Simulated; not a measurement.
# Pd, PBE: a self-consistent calculation at fixed positions

Program: an electronic-structure code (development build), plane waves with its own PAW datasets. The system is an isolated atom, molecule or cluster in a periodic box.

## Input

Lengths are in Å, energies in eV and positions fractional. Keys for the starting density, mixing and convergence are left out.

```yaml
crystal:
  lattice:
    - [11.618488, 0.0, 0.0]
    - [0.0, 10.901586, 0.0]
    - [0.0, 0.0, 9.525322]
  atoms:
    - { symbol: Pd, position: [0.141178, 0.821588, 0.061618] }
kpoints:
  mp_grid: { grid: [1, 1, 1], shift: [0.0, 0.0, 0.0] }
magnetization:
  spin_polarized: false
scf:
  occupations: { method: fermi_dirac }
  lower_state_search: "off"
hamiltonian:
  pseudopotentials: { kind: paw }
  xc: pbe
basis:
  ecutwfc: 420
```

## Result

- Free energy: -6969.1561 eV per cell, -6969.1561 eV per atom (its zero depends on the PAW datasets)
- Energy extrapolated to zero smearing: -6969.1196 eV per cell
- Valence electrons: 18
- k-points at the start of the run: 1
- Spin: not polarised

Electrons near each atom are the smooth valence density's integral over a sphere (radii in Å: Pd 1.40). The spheres may overlap, only waves up to 11 Å⁻¹ are summed, and the values aren't ionic charges.

| Atom | Electrons |
|---|---|
| Pd 1 | 16.98 |

Long-wave Fourier components of the smooth valence density, as its integral over the cell times exp(-iG·r), in electrons:

| h k l | d, Å | Re | Im |
|---|---|---|---|
| 1 0 0 | 11.618 | 11.0 | -13.5 |
| 0 1 0 | 10.902 | 7.55 | 15.6 |
| 0 0 1 | 9.525 | 15.9 | -6.49 |
| 1 1 0 | 7.950 | 16.4 | 3.90 |
| 1 -1 0 | 7.950 | -7.13 | -15.2 |
| 1 0 1 | 7.366 | 4.87 | -15.9 |
| 1 0 -1 | 7.366 | 14.6 | -7.98 |
| 0 1 1 | 7.173 | 12.3 | 11.1 |
| 0 1 -1 | 7.173 | 1.04 | 16.6 |
| 1 1 1 | 6.104 | 15.9 | -2.46 |
| 1 1 -1 | 6.104 | 13.1 | 9.37 |
| 1 -1 1 | 6.104 | -11.8 | -10.9 |
| 1 -1 -1 | 6.104 | -0.81 | -16.1 |
| 2 0 0 | 5.809 | -3.21 | -15.6 |

This state isn't known to be the ground state.
